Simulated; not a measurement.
# PbVO3, HSE06: a self-consistent calculation at fixed positions

Program: an electronic-structure code (development build), plane waves with its own PAW datasets. The cell is strained, with displaced atoms. It was generated, and needn't be a real material.

## Input

Lengths are in Å, energies in eV and positions fractional. Keys for the starting density, mixing and convergence are left out.

```yaml
crystal:
  lattice:
    - [3.782899, 0.007103, -0.007394]
    - [0.007103, 3.795485, 0.0013]
    - [-0.009124, 0.001605, 4.679596]
  atoms:
    - { symbol: Pb, position: [0.001221, 0.002614, 0.028524] }
    - { symbol: V, position: [0.502139, 0.492924, 0.57586], spin: 2.0 }
    - { symbol: O, position: [0.491713, 0.527027, 0.208793] }
    - { symbol: O, position: [0.492453, 0.993663, 0.682088] }
    - { symbol: O, position: [0.997495, 0.516788, 0.683765] }
kpoints:
  mp_grid: { grid: [5, 5, 4], shift: [0, 0, 0] }
magnetization:
  spin_polarized: true
scf:
  occupations: { method: fermi_dirac, width: 0.1239 }
hamiltonian:
  pseudopotentials: { kind: paw }
  xc: hse06
basis:
  ecutwfc: 420
```

## Result

- Free energy: -16524.8850 eV per cell, -3304.9770 eV per atom (its zero depends on the PAW datasets)
- Energy extrapolated to zero smearing: -16524.8850 eV per cell
- Valence electrons: 45
- k-points at the start of the run: 51
- Spin: collinear
- Total spin moment of the cell: about 1.0 μB

Electrons near each atom are the smooth valence density's integral over a sphere (radii in Å: Pb 1.40, V 1.40, O 0.95). The spheres may overlap, only waves up to 11 Å⁻¹ are summed, and the values aren't ionic charges. The spin moments are the program's own, from other spheres that don't overlap.

| Atom | Electrons | Spin moment, μB |
|---|---|---|
| Pb 1 | 11.82 | 0.00 |
| V 2 | 13.26 | 0.75 |
| O 3 | 5.70 | -0.07 |
| O 4 | 5.74 | 0.01 |
| O 5 | 5.74 | 0.01 |

Long-wave Fourier components of the smooth valence density, as its integral over the cell times exp(-iG·r), in electrons:

| h k l | d, Å | Re | Im |
|---|---|---|---|
| 0 0 1 | 4.680 | -2.12 | 7.53 |
| 0 1 0 | 3.796 | -5.15 | 1.02 |
| 1 0 0 | 3.783 | -5.23 | -0.36 |
| 0 1 1 | 2.949 | 13.5 | -0.63 |
| 1 0 -1 | 2.947 | 13.4 | 0.52 |
| 0 1 -1 | 2.947 | 12.9 | 0.85 |
| 1 0 1 | 2.936 | 13.1 | -0.81 |
| 1 1 0 | 2.684 | 9.86 | -0.42 |
| 1 -1 0 | 2.674 | 9.74 | 0.01 |
| 0 0 2 | 2.340 | 0.94 | -14.8 |
| 1 1 -1 | 2.331 | 3.96 | 7.78 |
| 1 1 1 | 2.326 | 2.86 | -8.62 |
| 1 -1 -1 | 2.325 | 2.00 | 8.93 |
| 1 -1 1 | 2.319 | 4.76 | -7.31 |

This state isn't known to be the ground state. A hybrid can settle in a wrong state on a partly filled d or f shell, so these values are doubtful.
